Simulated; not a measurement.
# Mo2S4, PBE with spin-orbit coupling: a self-consistent calculation at fixed positions

Program: an electronic-structure code (development build), plane waves with its own PAW datasets. The cell is strained, with displaced atoms. It was generated, and needn't be a real material.

## Input

Lengths are in Å, energies in eV and positions fractional. Keys for the starting density, mixing and convergence are left out.

```yaml
crystal:
  lattice:
    - [1.634505, 2.818252, -0.123258]
    - [-1.551621, 2.770398, -0.16904]
    - [0.178043, -0.65629, 12.200985]
  atoms:
    - { symbol: Mo, position: [0.343766, 0.3925, 0.241661], spin: 2, spin_axis: [0.01457, -0.05371, 0.99845] }
    - { symbol: Mo, position: [0.750988, 0.573283, 0.724383], spin: 2, spin_axis: [0.01457, -0.05371, 0.99845] }
    - { symbol: S, position: [0.385095, 0.286715, 0.628017] }
    - { symbol: S, position: [0.594457, 0.755685, 0.133621] }
    - { symbol: S, position: [0.306428, 0.342741, 0.892285] }
    - { symbol: S, position: [0.688854, 0.617872, 0.364327] }
kpoints:
  mp_grid: { grid: [6, 7, 2], shift: [0.0, 0.5, 0.5] }
magnetization:
  noncollinear: true
  spin_orbit: true
scf:
  occupations: { method: fermi_dirac }
hamiltonian:
  pseudopotentials: { kind: paw_fr }
  xc: pbe
basis:
  ecutwfc: 420
```

## Result

- Free energy: -13523.0211 eV per cell, -2253.8369 eV per atom (its zero depends on the PAW datasets)
- Energy extrapolated to zero smearing: -13522.9904 eV per cell
- Valence electrons: 52
- k-points at the start of the run: 84
- Spin: spinor wavefunctions, with every site's spin moment under 0.01 μB

Electrons near each atom are the smooth valence density's integral over a sphere (radii in Å: Mo 1.40, S 1.32). The spheres may overlap, only waves up to 11 Å⁻¹ are summed, and the values aren't ionic charges.

| Atom | Electrons |
|---|---|
| Mo 1 | 13.47 |
| Mo 2 | 13.17 |
| S 3 | 6.03 |
| S 4 | 5.85 |
| S 5 | 5.08 |
| S 6 | 5.66 |

Long-wave Fourier components of the smooth valence density, as its integral over the cell times exp(-iG·r), in electrons:

| h k l | d, Å | Re | Im |
|---|---|---|---|
| 0 0 1 | 12.146 | -0.89 | -1.01 |
| 0 0 2 | 6.073 | -23.3 | -5.09 |
| 0 0 3 | 4.049 | 4.28 | 2.64 |
| 0 0 4 | 3.036 | 3.67 | 7.55 |
| 1 0 0 | 2.803 | -9.36 | 0.99 |
| 1 1 0 | 2.781 | -8.36 | 0.54 |
| 1 1 -1 | 2.776 | -7.90 | 4.08 |
| 1 0 -1 | 2.746 | 7.55 | -6.86 |
| 0 1 0 | 2.726 | -14.9 | -1.54 |
| 1 0 1 | 2.715 | -8.12 | 1.76 |
| 0 1 -1 | 2.706 | 3.23 | 0.49 |
| 1 1 1 | 2.651 | 7.40 | -0.94 |
| 1 1 -2 | 2.637 | 4.12 | -1.66 |
| 0 1 1 | 2.616 | -0.81 | -0.79 |

This state isn't known to be the ground state.
